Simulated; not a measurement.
# Cu2Sc2O4, r2SCAN: a self-consistent calculation at fixed positions

Program: an electronic-structure code (development build), plane waves with its own PAW datasets. The cell matches entry 4000164 of the Crystallography Open Database, at 0.969 times its volume per atom.

## Input

Lengths are in Å, energies in eV and positions fractional. Keys for the starting density, mixing and convergence are left out.

```yaml
crystal:
  lattice:
    - [3.19363192, 0.0, 0.0]
    - [-1.59681596, 2.76576935, 0.0]
    - [0.0, 0.0, 11.29323658]
  atoms:
    - { symbol: Cu, position: [0.3333, 0.6667, 0.25] }
    - { symbol: Cu, position: [0.6666, 0.3333, 0.75] }
    - { symbol: Sc, position: [0.0, 0.0, 0.0] }
    - { symbol: Sc, position: [0.0, 0.0, 0.5] }
    - { symbol: O, position: [0.3333, 0.6667, 0.08969] }
    - { symbol: O, position: [0.6666, 0.3333, 0.58969] }
    - { symbol: O, position: [0.3333, 0.6667, 0.41031] }
    - { symbol: O, position: [0.6667, 0.3334, 0.91031] }
kpoints:
  mp_grid: { grid: [6, 6, 2], shift: [0.0, 0.0, 0.5] }
magnetization:
  spin_polarized: false
scf:
  occupations: { method: fermi_dirac }
  lower_state_search: "off"
hamiltonian:
  pseudopotentials: { kind: paw }
  xc: r2scan
basis:
  ecutwfc: 500
```

## Result

- Free energy: -19828.3457 eV per cell, -2478.5432 eV per atom (its zero depends on the PAW datasets)
- Energy extrapolated to zero smearing: -19828.3457 eV per cell
- Valence electrons: 84
- k-points at the start of the run: 36
- Spin: not polarised

Electrons near each atom are the smooth valence density's integral over a sphere (radii in Å: Cu 1.40, Sc 1.40, O 0.95). The spheres may overlap, only waves up to 11 Å⁻¹ are summed, and the values aren't ionic charges.

| Atom | Electrons |
|---|---|
| Cu 1 | 19.13 |
| Cu 2 | 19.13 |
| Sc 3 | 10.01 |
| Sc 4 | 10.01 |
| O 5 | 5.84 |
| O 6 | 5.84 |
| O 7 | 5.84 |
| O 8 | 5.84 |

Long-wave Fourier components of the smooth valence density, as its integral over the cell times exp(-iG·r), in electrons:

| h k l | d, Å | Re | Im |
|---|---|---|---|
| 0 0 2 | 5.647 | -7.20 | 0.00 |
| 0 0 4 | 2.823 | 29.5 | 0.00 |
| 0 1 0 | 2.766 | -10.9 | 0.00 |
| 1 0 0 | 2.766 | -10.9 | -0.01 |
| 1 -1 0 | 2.766 | -10.9 | -0.01 |
| 0 1 1 | 2.686 | 31.6 | 0.00 |
| 0 1 -1 | 2.686 | -31.6 | 0.00 |
| 1 0 1 | 2.686 | -31.6 | -0.01 |
| 1 0 -1 | 2.686 | 31.6 | 0.01 |
| 1 -1 1 | 2.686 | 31.6 | 0.01 |
| 1 -1 -1 | 2.686 | -31.6 | -0.01 |
| 0 1 2 | 2.484 | 20.4 | 0.00 |
| 0 1 -2 | 2.484 | 20.4 | 0.00 |
| 1 0 2 | 2.484 | 20.4 | 0.01 |

This state isn't known to be the ground state.
